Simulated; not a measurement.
# Nd2Sn6, a composed functional: a self-consistent calculation at fixed positions

Program: an electronic-structure code (development build), plane waves with its own PAW datasets. The cell is a slab in vacuum. It was generated, and needn't be a real material.

## Input

Lengths are in Å, energies in eV and positions fractional. Keys for the starting density, mixing and convergence are left out.

```yaml
crystal:
  lattice:
    - [4.634863, 0.0, 0.0]
    - [-0.054003, -4.608927, 0.0]
    - [0.0, 0.0, 24.43137676]
  atoms:
    - { symbol: Nd, position: [0.031501, 0.977096, 0.34791326] }
    - { symbol: Nd, position: [0.993856, 0.91814, 0.54644177] }
    - { symbol: Sn, position: [0.507177, 0.47205, 0.35447548] }
    - { symbol: Sn, position: [0.497197, 0.441946, 0.54991891] }
    - { symbol: Sn, position: [0.48398, 0.924288, 0.45155219] }
    - { symbol: Sn, position: [0.515654, 0.868253, 0.64975341] }
    - { symbol: Sn, position: [0.002033, 0.423575, 0.45075558] }
    - { symbol: Sn, position: [0.975412, 0.392104, 0.65208674] }
kpoints:
  mp_grid: { grid: [4, 4, 1], shift: [0.0, 0.5, 0.0] }
magnetization:
  spin_polarized: false
scf:
  occupations: { method: fermi_dirac }
  lower_state_search: "off"
hamiltonian:
  pseudopotentials: { kind: paw }
  xc: { exchange: { slater: 0.83, rpw86: 0.17 }, correlation: pbe }
efield:
  axis: 3
  dipole_correction: true
basis:
  ecutwfc: 420
```

## Result

- Free energy: -49449.2787 eV per cell, -6181.1598 eV per atom (its zero depends on the PAW datasets)
- Energy extrapolated to zero smearing: -49448.6402 eV per cell
- Valence electrons: 112
- k-points at the start of the run: 8
- Spin: not polarised

Electrons near each atom are the smooth valence density's integral over a sphere (radii in Å: Nd 1.40, Sn 1.40). The spheres may overlap, only waves up to 11 Å⁻¹ are summed, and the values aren't ionic charges.

| Atom | Electrons |
|---|---|
| Nd 1 | 11.50 |
| Nd 2 | 11.56 |
| Sn 3 | 12.25 |
| Sn 4 | 12.23 |
| Sn 5 | 12.22 |
| Sn 6 | 12.12 |
| Sn 7 | 12.21 |
| Sn 8 | 12.10 |

Long-wave Fourier components of the smooth valence density, as the integral over the cell of the density times exp(-iG·r), in electrons:

| h k l | d, Å | Re | Im |
|---|---|---|---|
| 0 0 1 | 24.431 | -85.5 | 0.16 |
| 0 0 2 | 12.216 | 27.5 | 0.36 |
| 0 0 3 | 8.144 | 17.2 | -1.47 |
| 0 0 4 | 6.108 | -22.2 | 2.25 |
| 0 0 5 | 4.886 | -1.59 | -1.79 |
| 1 0 0 | 4.635 | -2.47 | 0.26 |
| 0 1 0 | 4.609 | -3.83 | 1.57 |
| 1 0 1 | 4.553 | -1.58 | 0.59 |
| 1 0 -1 | 4.553 | 5.93 | -0.16 |
| 0 1 1 | 4.529 | 1.43 | -2.14 |
| 0 1 -1 | 4.529 | 4.43 | -0.46 |
| 1 0 2 | 4.333 | 3.40 | -1.46 |
| 1 0 -2 | 4.333 | -5.69 | -0.92 |
| 0 1 2 | 4.312 | 1.32 | 1.49 |

This state isn't known to be the ground state. Spin polarisation was switched off, and a magnetic state may lie much lower.
